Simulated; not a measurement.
# VHg3, PBE: a self-consistent calculation at fixed positions

Program: an electronic-structure code (development build), plane waves with its own PAW datasets. The cell is a known structure type with other elements put in, at an estimated volume. It was generated, and needn't be a real material.

## Input

Lengths are in Å, energies in eV and positions fractional. Keys for the starting density, mixing and convergence are left out.

```yaml
crystal:
  lattice:
    - [4.570689, 0.0, 0.0]
    - [0.0, 4.570689, 0.0]
    - [0.0, 0.0, 4.570689]
  atoms:
    - { symbol: V, position: [0.0, 0.0, 0.0] }
    - { symbol: Hg, position: [0.0, 0.5, 0.5] }
    - { symbol: Hg, position: [0.5, 0.0, 0.5] }
    - { symbol: Hg, position: [0.5, 0.5, 0.0] }
kpoints:
  mp_grid: { grid: [4, 4, 4], shift: [0.5, 0.5, 0.5] }
magnetization:
  spin_polarized: false
scf:
  occupations: { method: fermi_dirac }
  lower_state_search: "off"
hamiltonian:
  pseudopotentials: { kind: paw }
  xc: pbe
basis:
  ecutwfc: 420
```

## Result

- Free energy: -44350.5979 eV per cell, -11087.6495 eV per atom (its zero depends on the PAW datasets)
- Energy extrapolated to zero smearing: -44350.5175 eV per cell
- Valence electrons: 73
- k-points at the start of the run: 4
- Spin: not polarised

Electrons near each atom are the smooth valence density's integral over a sphere (radii in Å: V 1.40, Hg 1.40). The spheres may overlap, only waves up to 11 Å⁻¹ are summed, and the values aren't ionic charges.

| Atom | Electrons |
|---|---|
| V 1 | 11.52 |
| Hg 2 | 18.51 |
| Hg 3 | 18.51 |
| Hg 4 | 18.51 |

Long-wave Fourier components of the smooth valence density, as its integral over the cell times exp(-iG·r), in electrons:

| h k l | d, Å | Re | Im |
|---|---|---|---|
| 0 0 1 | 4.571 | -5.68 | 0.00 |
| 0 1 0 | 4.571 | -5.68 | 0.00 |
| 1 0 0 | 4.571 | -5.68 | 0.00 |
| 0 1 1 | 3.232 | -4.62 | 0.00 |
| 0 1 -1 | 3.232 | -4.62 | 0.00 |
| 1 0 1 | 3.232 | -4.62 | 0.00 |
| 1 0 -1 | 3.232 | -4.62 | 0.00 |
| 1 1 0 | 3.232 | -4.62 | 0.00 |
| 1 -1 0 | 3.232 | -4.62 | 0.00 |
| 1 1 1 | 2.639 | 40.7 | 0.00 |
| 1 1 -1 | 2.639 | 40.7 | 0.00 |
| 1 -1 1 | 2.639 | 40.7 | 0.00 |
| 1 -1 -1 | 2.639 | 40.7 | 0.00 |
| 0 0 2 | 2.285 | 34.8 | 0.00 |

This state isn't known to be the ground state.
